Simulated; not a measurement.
# Mn2S4Rb4, PBE: a self-consistent calculation at fixed positions

Program: an electronic-structure code (development build), plane waves with its own PAW datasets. The cell is a known structure type with other elements put in, then strained and with its atoms displaced. It was generated, and needn't be a real material.

## Input

Lengths are in Å, energies in eV and positions fractional. Keys for the starting density, mixing and convergence are left out.

```yaml
crystal:
  lattice:
    - [-0.073092, -0.057272, 6.413339]
    - [7.307821, -0.026403, -0.081999]
    - [3.666392, 6.741274, -3.30623]
  atoms:
    - { symbol: Mn, position: [0.243074, 0.0166, 0.993314] }
    - { symbol: Mn, position: [0.772557, 0.9828, 0.016091] }
    - { symbol: S, position: [0.902298, 0.274275, 0.815316] }
    - { symbol: S, position: [0.104658, 0.692587, 0.218519] }
    - { symbol: S, position: [0.600026, 0.074855, 0.203236] }
    - { symbol: S, position: [0.396073, 0.882841, 0.804767] }
    - { symbol: Rb, position: [0.164645, 0.176959, 0.298427] }
    - { symbol: Rb, position: [0.843383, 0.788665, 0.70006] }
    - { symbol: Rb, position: [0.358671, 0.477081, 0.707703] }
    - { symbol: Rb, position: [0.658308, 0.49622, 0.292551] }
kpoints:
  mp_grid: { grid: [3, 3, 3], shift: [0.5, 0.5, 0.0] }
magnetization:
  spin_polarized: false
scf:
  occupations: { method: fermi_dirac }
  lower_state_search: "off"
hamiltonian:
  pseudopotentials: { kind: paw }
  xc: pbe
basis:
  ecutwfc: 420
```

## Result

- Free energy: -24480.1068 eV per cell, -2448.0107 eV per atom (its zero depends on the PAW datasets)
- Energy extrapolated to zero smearing: -24479.8728 eV per cell
- Valence electrons: 90
- k-points at the start of the run: 14
- Spin: not polarised

Electrons near each atom are the smooth valence density's integral over a sphere (radii in Å: Mn 1.40, S 1.32, Rb 1.40). The spheres may overlap, only waves up to 11 Å⁻¹ are summed, and the values aren't ionic charges.

| Atom | Electrons |
|---|---|
| Mn 1 | 14.16 |
| Mn 2 | 14.13 |
| S 3 | 5.29 |
| S 4 | 5.22 |
| S 5 | 5.25 |
| S 6 | 5.19 |
| Rb 7 | 7.47 |
| Rb 8 | 7.46 |
| Rb 9 | 7.47 |
| Rb 10 | 7.46 |

Long-wave Fourier components of the smooth valence density, as its integral over the cell times exp(-iG·r), in electrons:

| h k l | d, Å | Re | Im |
|---|---|---|---|
| 0 0 1 | 6.725 | 25.6 | -1.25 |
| 0 1 0 | 6.440 | 23.6 | 0.29 |
| 0 1 1 | 6.400 | 23.4 | -2.30 |
| 1 0 -1 | 5.828 | 0.68 | 0.62 |
| 1 0 0 | 5.748 | 1.71 | -0.22 |
| 1 -1 -1 | 4.874 | 4.46 | 0.04 |
| 1 1 0 | 4.766 | -0.77 | -0.56 |
| 1 -1 -2 | 3.963 | -2.63 | 2.73 |
| 1 -1 0 | 3.931 | 8.73 | -0.97 |
| 1 1 -1 | 3.922 | 2.24 | -1.32 |
| 1 1 1 | 3.856 | -1.60 | -0.41 |
| 0 1 -1 | 3.834 | 32.1 | 1.10 |
| 0 1 2 | 3.808 | 33.0 | -1.54 |
| 1 0 -2 | 3.705 | -1.42 | -0.47 |

This state isn't known to be the ground state.
